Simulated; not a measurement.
# P4La4Pd2, r2SCAN: a self-consistent calculation at fixed positions

Program: an electronic-structure code (development build), plane waves with its own PAW datasets. The cell is a known structure type with other elements put in, at an estimated volume. It was generated, and needn't be a real material.

## Input

Lengths are in Å, energies in eV and positions fractional. Keys for the starting density, mixing and convergence are left out.

```yaml
crystal:
  lattice:
    - [6.128752, 0.0, 0.0]
    - [3.064376, -6.701605, 0.0]
    - [0.0, 0.0, -5.689951]
  atoms:
    - { symbol: P, position: [0.2822, 0.7764, 0.75] }
    - { symbol: P, position: [0.7178, 0.2236, 0.25] }
    - { symbol: P, position: [0.0586, 0.2236, 0.25] }
    - { symbol: P, position: [0.9414, 0.7764, 0.75] }
    - { symbol: La, position: [0.4194, 0.1612, 0.75] }
    - { symbol: La, position: [0.5806, 0.8388, 0.25] }
    - { symbol: Pd, position: [0.0, 0.0, 0.0] }
    - { symbol: Pd, position: [0.0, 0.0, 0.5] }
    - { symbol: La, position: [0.7118, 0.5764, 0.75] }
    - { symbol: La, position: [0.2882, 0.4236, 0.25] }
kpoints:
  mp_grid: { grid: [3, 3, 3], shift: [0.0, 0.0, 0.0] }
magnetization:
  spin_polarized: false
scf:
  occupations: { method: fermi_dirac }
  lower_state_search: "off"
hamiltonian:
  pseudopotentials: { kind: paw }
  xc: r2scan
basis:
  ecutwfc: 500
```

## Result

- Free energy: -42070.2017 eV per cell, -4207.0202 eV per atom (its zero depends on the PAW datasets)
- Energy extrapolated to zero smearing: -42070.0894 eV per cell
- Valence electrons: 100
- k-points at the start of the run: 8
- Spin: not polarised

Electrons near each atom are the smooth valence density's integral over a sphere (radii in Å: P 1.39, La 1.40, Pd 1.40). The spheres may overlap, only waves up to 11 Å⁻¹ are summed, and the values aren't ionic charges.

| Atom | Electrons |
|---|---|
| P 1 | 5.30 |
| P 2 | 5.30 |
| P 3 | 5.30 |
| P 4 | 5.30 |
| La 5 | 8.24 |
| La 6 | 8.24 |
| Pd 7 | 17.78 |
| Pd 8 | 17.78 |
| La 9 | 8.62 |
| La 10 | 8.62 |

Long-wave Fourier components of the smooth valence density, as its integral over the cell times exp(-iG·r), in electrons:

| h k l | d, Å | Re | Im |
|---|---|---|---|
| 0 1 0 | 6.702 | 29.3 | 0.00 |
| 1 0 0 | 5.574 | 19.3 | 0.00 |
| 1 1 0 | 5.574 | 19.3 | 0.00 |
| 0 1 1 | 4.337 | -7.75 | 0.00 |
| 0 1 -1 | 4.337 | 7.75 | 0.00 |
| 1 0 1 | 3.982 | -2.53 | 0.00 |
| 1 0 -1 | 3.982 | 2.53 | 0.00 |
| 1 1 1 | 3.982 | 2.53 | 0.00 |
| 1 1 -1 | 3.982 | -2.53 | 0.00 |
| 1 2 0 | 3.610 | 30.5 | 0.00 |
| 1 -1 0 | 3.610 | 30.5 | 0.00 |
| 0 2 0 | 3.351 | 18.0 | 0.00 |
| 2 1 0 | 3.064 | 35.8 | 0.00 |
| 1 2 1 | 3.048 | -17.1 | 0.00 |

This state isn't known to be the ground state.
